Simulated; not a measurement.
# Co2YbB2, PBE: a self-consistent calculation at fixed positions

Program: an electronic-structure code (development build), plane waves with its own PAW datasets. The cell is a known structure type with other elements put in, then strained and with its atoms displaced. It was generated, and needn't be a real material.

## Input

Lengths are in Å, energies in eV and positions fractional. Keys for the starting density, mixing and convergence are left out.

```yaml
crystal:
  lattice:
    - [-0.003355, 3.392301, 0.016727]
    - [3.369421, -0.003355, -0.008046]
    - [1.693906, 1.671868, -4.558209]
  atoms:
    - { symbol: Co, position: [0.764289, 0.252209, 0.494869] }
    - { symbol: Co, position: [0.255014, 0.722027, 0.499242] }
    - { symbol: Yb, position: [0.002842, 0.989147, 0.991207] }
    - { symbol: B, position: [0.414744, 0.344397, 0.227252] }
    - { symbol: B, position: [0.65168, 0.627748, 0.729385] }
kpoints:
  mp_grid: { grid: [6, 6, 4], shift: [0.5, 0.5, 0.5] }
magnetization:
  spin_polarized: false
scf:
  occupations: { method: fermi_dirac }
  lower_state_search: "off"
hamiltonian:
  pseudopotentials: { kind: paw }
  xc: pbe
basis:
  ecutwfc: 420
```

## Result

- Free energy: -24360.8511 eV per cell, -4872.1702 eV per atom (its zero depends on the PAW datasets)
- Energy extrapolated to zero smearing: -24360.7579 eV per cell
- Valence electrons: 64
- k-points at the start of the run: 72
- Spin: not polarised

Electrons near each atom are the smooth valence density's integral over a sphere (radii in Å: Co 1.39, Yb 1.40, B 1.15). The spheres may overlap, only waves up to 11 Å⁻¹ are summed, and the values aren't ionic charges.

| Atom | Electrons |
|---|---|
| Co 1 | 17.67 |
| Co 2 | 17.67 |
| Yb 3 | 22.35 |
| B 4 | 2.98 |
| B 5 | 3.21 |

Long-wave Fourier components of the smooth valence density, as its integral over the cell times exp(-iG·r), in electrons:

| h k l | d, Å | Re | Im |
|---|---|---|---|
| 0 0 1 | 4.562 | -9.68 | 0.56 |
| 1 0 0 | 3.190 | 15.6 | 0.14 |
| 1 0 1 | 3.169 | 14.5 | 0.81 |
| 0 1 1 | 3.166 | 16.6 | 1.76 |
| 0 1 0 | 3.156 | 12.6 | 0.79 |
| 1 -1 0 | 2.393 | -6.10 | 1.35 |
| 1 1 1 | 2.388 | -6.15 | 0.65 |
| 0 0 2 | 2.281 | 32.9 | 1.79 |
| 1 0 -1 | 2.276 | 13.5 | -1.27 |
| 0 1 2 | 2.263 | 12.6 | 2.54 |
| 1 0 2 | 2.253 | 14.4 | 1.29 |
| 0 1 -1 | 2.252 | 16.8 | 0.26 |
| 1 -1 -1 | 2.128 | 32.4 | -5.05 |
| 1 1 0 | 2.119 | 32.3 | 1.03 |

This state isn't known to be the ground state.
